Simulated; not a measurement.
# AgNi3SDy2Ge6, r2SCAN: a self-consistent calculation at fixed positions

Program: an electronic-structure code (development build), plane waves with its own PAW datasets. The cell is a stack of two films. It was generated, and needn't be a real material.

## Input

Lengths are in Å, energies in eV and positions fractional. Keys for the starting density, mixing and convergence are left out.

```yaml
crystal:
  lattice:
    - [4.131508, -0.017544, -0.126705]
    - [0.017276, -4.020766, -0.020012]
    - [-0.468053, 0.075074, 15.081811]
  atoms:
    - { symbol: Ag, position: [0.352902, 0.644758, 0.070114] }
    - { symbol: Ni, position: [0.855989, 0.128645, 0.064928] }
    - { symbol: Ni, position: [0.866928, 0.643862, 0.205159] }
    - { symbol: Ni, position: [0.378627, 0.132813, 0.203859] }
    - { symbol: S, position: [0.862353, 0.139119, 0.204333] }
    - { symbol: Dy, position: [0.302449, 0.453883, 0.748703] }
    - { symbol: Dy, position: [0.305643, 0.952098, 0.51541] }
    - { symbol: Ge, position: [0.798821, 0.468062, 0.580397] }
    - { symbol: Ge, position: [0.793734, 0.954785, 0.686103] }
    - { symbol: Ge, position: [0.797982, 0.459541, 0.904553] }
    - { symbol: Ge, position: [0.794039, 0.949925, 0.363036] }
    - { symbol: Ge, position: [0.299247, 0.467595, 0.359002] }
    - { symbol: Ge, position: [0.309602, 0.957193, 0.907395] }
kpoints:
  mp_grid: { grid: [4, 5, 2], shift: [0.0, 0.5, 0.0] }
magnetization:
  spin_polarized: false
scf:
  occupations: { method: gaussian, width: 0.0201 }
  lower_state_search: standard
hamiltonian:
  pseudopotentials: { kind: paw }
  xc: r2scan
basis:
  ecutwfc: 500
```

## Result

- Free energy: -73090.8978 eV per cell, -5622.3768 eV per atom (its zero depends on the PAW datasets)
- Energy extrapolated to zero smearing: -73090.8918 eV per cell
- Valence electrons: 203
- k-points at the start of the run: 22
- Spin: not polarised

Electrons near each atom are the smooth valence density's integral over a sphere (radii in Å: Ag 1.40, Ni 1.38, S 1.32, Dy 1.40, Ge 1.40). The spheres may overlap, only waves up to 11 Å⁻¹ are summed, and the values aren't ionic charges.

| Atom | Electrons |
|---|---|
| Ag 1 | 17.96 |
| Ni 2 | 17.50 |
| Ni 3 | 18.15 |
| Ni 4 | 18.00 |
| S 5 | 6.47 |
| Dy 6 | 17.83 |
| Dy 7 | 17.84 |
| Ge 8 | 13.02 |
| Ge 9 | 13.03 |
| Ge 10 | 12.66 |
| Ge 11 | 12.78 |
| Ge 12 | 12.68 |
| Ge 13 | 12.66 |

Long-wave Fourier components of the smooth valence density, as its integral over the cell times exp(-iG·r), in electrons:

| h k l | d, Å | Re | Im |
|---|---|---|---|
| 0 0 1 | 15.060 | 13.0 | -19.7 |
| 0 0 2 | 7.530 | -7.31 | -22.0 |
| 0 0 3 | 5.020 | -7.11 | 0.54 |
| 1 0 0 | 4.125 | -2.76 | -2.95 |
| 1 0 -1 | 4.043 | -1.91 | 4.07 |
| 0 1 0 | 4.021 | 3.89 | 1.02 |
| 1 0 1 | 3.918 | 4.55 | -0.79 |
| 0 1 -1 | 3.894 | -7.59 | 6.76 |
| 0 1 1 | 3.875 | -4.63 | -15.6 |
| 0 0 4 | 3.765 | -2.79 | 5.03 |
| 1 0 -2 | 3.716 | -15.3 | 2.05 |
| 0 1 -2 | 3.561 | 14.3 | 9.86 |
| 0 1 2 | 3.533 | 13.4 | 2.53 |
| 1 0 2 | 3.528 | 12.8 | -8.45 |

This state isn't known to be the ground state.
